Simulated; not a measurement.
# CoMg11F24, PBE: a self-consistent calculation at fixed positions

Program: an electronic-structure code (development build), plane waves with its own PAW datasets. The cell is a crystal's, with a point defect. It was generated, and needn't be a real material. It carries a charge of +1 e.

## Input

Lengths are in Å, energies in eV and positions fractional. Keys for the starting density, mixing and convergence are left out.

```yaml
crystal:
  lattice:
    - [4.66321518, 4.66321518, 0.0]
    - [-4.66321518, 4.66321518, 0.0]
    - [0.0, 0.0, 9.23316605]
  atoms:
    - { symbol: Co, position: [0.0, 0.0, 0.0] }
    - { symbol: Mg, position: [0.0, 0.0, 0.333333333] }
    - { symbol: Mg, position: [0.0, 0.0, 0.666666667] }
    - { symbol: Mg, position: [0.5, 0.5, 0.0] }
    - { symbol: Mg, position: [0.5, 0.5, 0.333333333] }
    - { symbol: Mg, position: [0.5, 0.5, 0.666666667] }
    - { symbol: Mg, position: [0.5, 0.0, 0.166666667] }
    - { symbol: Mg, position: [0.5, 0.0, 0.5] }
    - { symbol: Mg, position: [0.5, 0.0, 0.833333333] }
    - { symbol: Mg, position: [0.0, 0.5, 0.166666667] }
    - { symbol: Mg, position: [0.0, 0.5, 0.5] }
    - { symbol: Mg, position: [0.0, 0.5, 0.833333333] }
    - { symbol: F, position: [0.322602024, 0.0, 0.0] }
    - { symbol: F, position: [0.304, 0.0, 0.333333333] }
    - { symbol: F, position: [0.304, 0.0, 0.666666667] }
    - { symbol: F, position: [0.804, 0.5, 0.0] }
    - { symbol: F, position: [0.804, 0.5, 0.333333333] }
    - { symbol: F, position: [0.804, 0.5, 0.666666667] }
    - { symbol: F, position: [0.677397976, 0.0, 0.0] }
    - { symbol: F, position: [0.696, 0.0, 0.333333333] }
    - { symbol: F, position: [0.696, 0.0, 0.666666667] }
    - { symbol: F, position: [0.196, 0.5, 0.0] }
    - { symbol: F, position: [0.196, 0.5, 0.333333333] }
    - { symbol: F, position: [0.196, 0.5, 0.666666667] }
    - { symbol: F, position: [0.5, 0.696, 0.166666667] }
    - { symbol: F, position: [0.5, 0.696, 0.5] }
    - { symbol: F, position: [0.5, 0.696, 0.833333333] }
    - { symbol: F, position: [0.0, 0.207964317, 0.176840405] }
    - { symbol: F, position: [0.0, 0.196, 0.5] }
    - { symbol: F, position: [0.0, 0.207964317, 0.823159595] }
    - { symbol: F, position: [0.5, 0.304, 0.166666667] }
    - { symbol: F, position: [0.5, 0.304, 0.5] }
    - { symbol: F, position: [0.5, 0.304, 0.833333333] }
    - { symbol: F, position: [0.0, 0.792035683, 0.176840405] }
    - { symbol: F, position: [0.0, 0.804, 0.5] }
    - { symbol: F, position: [0.0, 0.792035683, 0.823159595] }
kpoints:
  mp_grid: { grid: [3, 3, 2], shift: [0.5, 0.5, 0.0] }
magnetization:
  spin_polarized: true
  initial_magnetization: 4.0
scf:
  occupations: { method: fermi_dirac }
hamiltonian:
  pseudopotentials: { kind: paw }
  xc: pbe
basis:
  ecutwfc: 420
total_charge: 1
```

## Result

- Free energy: -45746.4735 eV per cell, -1270.7354 eV per atom (its zero depends on the PAW datasets)
- Energy extrapolated to zero smearing: -45746.3479 eV per cell
- Valence electrons: 294
- k-points at the start of the run: 8
- Spin: collinear

Electrons near each atom are the smooth valence density's integral over a sphere (radii in Å: Co 1.39, Mg 1.40, F 0.96). The spheres may overlap, only waves up to 11 Å⁻¹ are summed, and the values aren't ionic charges. The spin moments are the program's own, from other spheres that don't overlap.

| Atom | Electrons | Spin moment, μB |
|---|---|---|
| Co 1 | 15.84 | -2.94 |
| Mg 2 | 9.78 | 0.00 |
| Mg 3 | 9.78 | 0.00 |
| Mg 4 | 9.75 | 0.00 |
| Mg 5 | 9.74 | 0.00 |
| Mg 6 | 9.74 | 0.00 |
| Mg 7 | 9.94 | 0.00 |
| Mg 8 | 9.73 | 0.00 |
| Mg 9 | 9.94 | 0.00 |
| Mg 10 | 9.95 | 0.00 |
| Mg 11 | 9.74 | 0.00 |
| Mg 12 | 9.95 | 0.00 |
| F 13 | 6.75 | -0.09 |
| F 14 | 6.76 | 0.00 |
| F 15 | 6.76 | 0.00 |
| F 16 | 6.77 | 0.00 |
| F 17 | 6.76 | -0.01 |
| F 18 | 6.76 | -0.01 |
| F 19 | 6.75 | -0.09 |
| F 20 | 6.76 | 0.00 |
| F 21 | 6.76 | 0.00 |
| F 22 | 6.77 | 0.00 |
| F 23 | 6.76 | -0.01 |
| F 24 | 6.76 | -0.01 |
| F 25 | 6.77 | 0.00 |
| F 26 | 6.76 | 0.00 |
| F 27 | 6.77 | 0.00 |
| F 28 | 6.73 | -0.09 |
| F 29 | 6.76 | 0.00 |
| F 30 | 6.73 | -0.09 |
| F 31 | 6.77 | 0.00 |
| F 32 | 6.76 | 0.00 |
| F 33 | 6.77 | 0.00 |
| F 34 | 6.73 | -0.09 |
| F 35 | 6.76 | 0.00 |
| F 36 | 6.73 | -0.09 |

Long-wave Fourier components of the smooth valence density, as the integral over the cell of the density times exp(-iG·r), in electrons:

| h k l | d, Å | Re | Im |
|---|---|---|---|
| 0 0 1 | 9.233 | 5.02 | 0.00 |
| 0 1 0 | 6.595 | 4.39 | 0.00 |
| 1 0 0 | 6.595 | 4.90 | 0.00 |
| 0 1 1 | 5.367 | 4.81 | 0.00 |
| 0 1 -1 | 5.367 | 4.81 | 0.00 |
| 1 0 1 | 5.367 | 3.33 | 0.00 |
| 1 0 -1 | 5.367 | 3.33 | 0.00 |
| 1 1 0 | 4.663 | 2.86 | 0.00 |
| 1 -1 0 | 4.663 | 2.86 | 0.00 |
| 0 0 2 | 4.617 | 3.36 | 0.00 |
| 1 1 1 | 4.162 | 3.32 | 0.00 |
| 1 1 -1 | 4.162 | 3.32 | 0.00 |
| 1 -1 1 | 4.162 | 3.32 | 0.00 |
| 1 -1 -1 | 4.162 | 3.32 | 0.00 |

This state isn't known to be the ground state.
